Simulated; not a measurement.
# Cs2N2O6, PBE: a self-consistent calculation at fixed positions

Program: an electronic-structure code (development build), plane waves with its own PAW datasets. The cell is strained, with displaced atoms. It was generated, and needn't be a real material. It carries a charge of -1 e.

## Input

Lengths are in Å, energies in eV and positions fractional. Keys for the starting density, mixing and convergence are left out.

```yaml
crystal:
  lattice:
    - [5.77637, -0.002492, -0.020032]
    - [-0.002196, 5.14746, -0.002184]
    - [-0.017084, -0.002114, 4.971617]
  atoms:
    - { symbol: Cs, position: [0.006893, 0.462987, 0.595193] }
    - { symbol: Cs, position: [0.512315, 0.009908, 0.393737] }
    - { symbol: "N", position: [0.989074, 0.983538, 0.992111] }
    - { symbol: "N", position: [0.486486, 0.50042, 0.977624] }
    - { symbol: O, position: [0.173009, 0.977259, 0.894513] }
    - { symbol: O, position: [0.819661, 0.002221, 0.9031] }
    - { symbol: O, position: [0.666934, 0.495265, 0.139585] }
    - { symbol: O, position: [0.319316, 0.522102, 0.117006] }
    - { symbol: O, position: [0.025505, 0.993448, 0.233259] }
    - { symbol: O, position: [0.467648, 0.503012, 0.75826] }
kpoints:
  mp_grid: { grid: [3, 4, 4], shift: [0.5, 0.0, 0.0] }
magnetization:
  spin_polarized: false
scf:
  occupations: { method: fermi_dirac }
  lower_state_search: "off"
hamiltonian:
  pseudopotentials: { kind: paw }
  xc: pbe
total_charge: -1
basis:
  ecutwfc: 420
```

## Result

- Free energy: -15495.0002 eV per cell, -1549.5000 eV per atom (its zero depends on the PAW datasets)
- Energy extrapolated to zero smearing: -15494.9288 eV per cell
- Valence electrons: 65
- k-points at the start of the run: 26
- Spin: not polarised

Electrons near each atom are the smooth valence density's integral over a sphere (radii in Å: Cs 1.40, N 1.02, O 0.95). The spheres may overlap, only waves up to 11 Å⁻¹ are summed, and the values aren't ionic charges.

| Atom | Electrons |
|---|---|
| Cs 1 | 6.78 |
| Cs 2 | 6.78 |
| N 3 | 8.14 |
| N 4 | 7.60 |
| O 5 | 6.27 |
| O 6 | 6.52 |
| O 7 | 5.94 |
| O 8 | 6.20 |
| O 9 | 6.18 |
| O 10 | 6.46 |

Long-wave Fourier components of the smooth valence density, as the integral over the cell of the density times exp(-iG·r), in electrons:

| h k l | d, Å | Re | Im |
|---|---|---|---|
| 1 0 0 | 5.776 | -0.13 | -2.03 |
| 0 1 0 | 5.147 | 0.06 | 0.32 |
| 0 0 1 | 4.971 | 15.7 | -1.12 |
| 1 -1 0 | 3.845 | 15.8 | 1.74 |
| 1 1 0 | 3.841 | 18.8 | 1.35 |
| 1 0 -1 | 3.781 | -0.49 | -1.70 |
| 1 0 1 | 3.755 | 1.55 | 0.28 |
| 0 1 -1 | 3.578 | 0.94 | 4.22 |
| 0 1 1 | 3.575 | 1.76 | 0.30 |
| 1 1 -1 | 3.047 | 19.7 | 1.71 |
| 1 -1 -1 | 3.047 | 18.6 | -0.18 |
| 1 -1 1 | 3.035 | 14.1 | 0.24 |
| 1 1 1 | 3.032 | 17.0 | 1.64 |
| 2 0 0 | 2.888 | 8.66 | -0.17 |

This state isn't known to be the ground state.
